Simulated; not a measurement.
# BeH, PBEsol: a self-consistent calculation at fixed positions

Program: an electronic-structure code (development build), plane waves with its own PAW datasets. The cell is a known structure type with other elements put in, at an estimated volume. It was generated, and needn't be a real material.

## Input

Lengths are in Å, energies in eV and positions fractional. Keys for the starting density, mixing and convergence are left out.

```yaml
crystal:
  lattice:
    - [0.0, 1.882764, 1.882764]
    - [1.882764, 0.0, 1.882764]
    - [1.882764, 1.882764, 0.0]
  atoms:
    - { symbol: Be, position: [0.0, 0.0, 0.0] }
    - { symbol: H, position: [0.5, 0.5, 0.5] }
kpoints:
  mp_grid: { grid: [8, 8, 8], shift: [0.0, 0.0, 0.0] }
magnetization:
  spin_polarized: false
scf:
  occupations: { method: fermi_dirac }
  lower_state_search: "off"
hamiltonian:
  pseudopotentials: { kind: paw }
  xc: pbesol
basis:
  ecutwfc: 420
```

## Result

- Free energy: -104.8464 eV per cell, -52.4232 eV per atom (its zero depends on the PAW datasets)
- Energy extrapolated to zero smearing: -104.8417 eV per cell
- Valence electrons: 3
- k-points at the start of the run: 29
- Spin: not polarised

Electrons near each atom are the smooth valence density's integral over a sphere (radii in Å: Be 1.31, H 0.66). The spheres may overlap, only waves up to 11 Å⁻¹ are summed, and the values aren't ionic charges.

| Atom | Electrons |
|---|---|
| Be 1 | 1.83 |
| H 2 | 0.62 |

Long-wave Fourier components of the smooth valence density, as its integral over the cell times exp(-iG·r), in electrons:

| h k l | d, Å | Re | Im |
|---|---|---|---|
| 0 0 1 | 2.174 | -0.36 | 0.00 |
| 0 1 0 | 2.174 | -0.36 | 0.00 |
| 1 0 0 | 2.174 | -0.36 | 0.00 |
| 1 1 1 | 2.174 | -0.36 | 0.00 |
| 0 1 1 | 1.883 | 0.32 | 0.00 |
| 1 0 1 | 1.883 | 0.32 | 0.00 |
| 1 1 0 | 1.883 | 0.32 | 0.00 |
| 1 1 2 | 1.331 | 0.11 | 0.00 |
| 1 -1 0 | 1.331 | 0.11 | 0.00 |
| 0 1 -1 | 1.331 | 0.11 | 0.00 |
| 1 0 -1 | 1.331 | 0.11 | 0.00 |
| 1 2 1 | 1.331 | 0.11 | 0.00 |
| 2 1 1 | 1.331 | 0.11 | 0.00 |
| 0 2 1 | 1.135 | -0.12 | 0.00 |

This state isn't known to be the ground state.
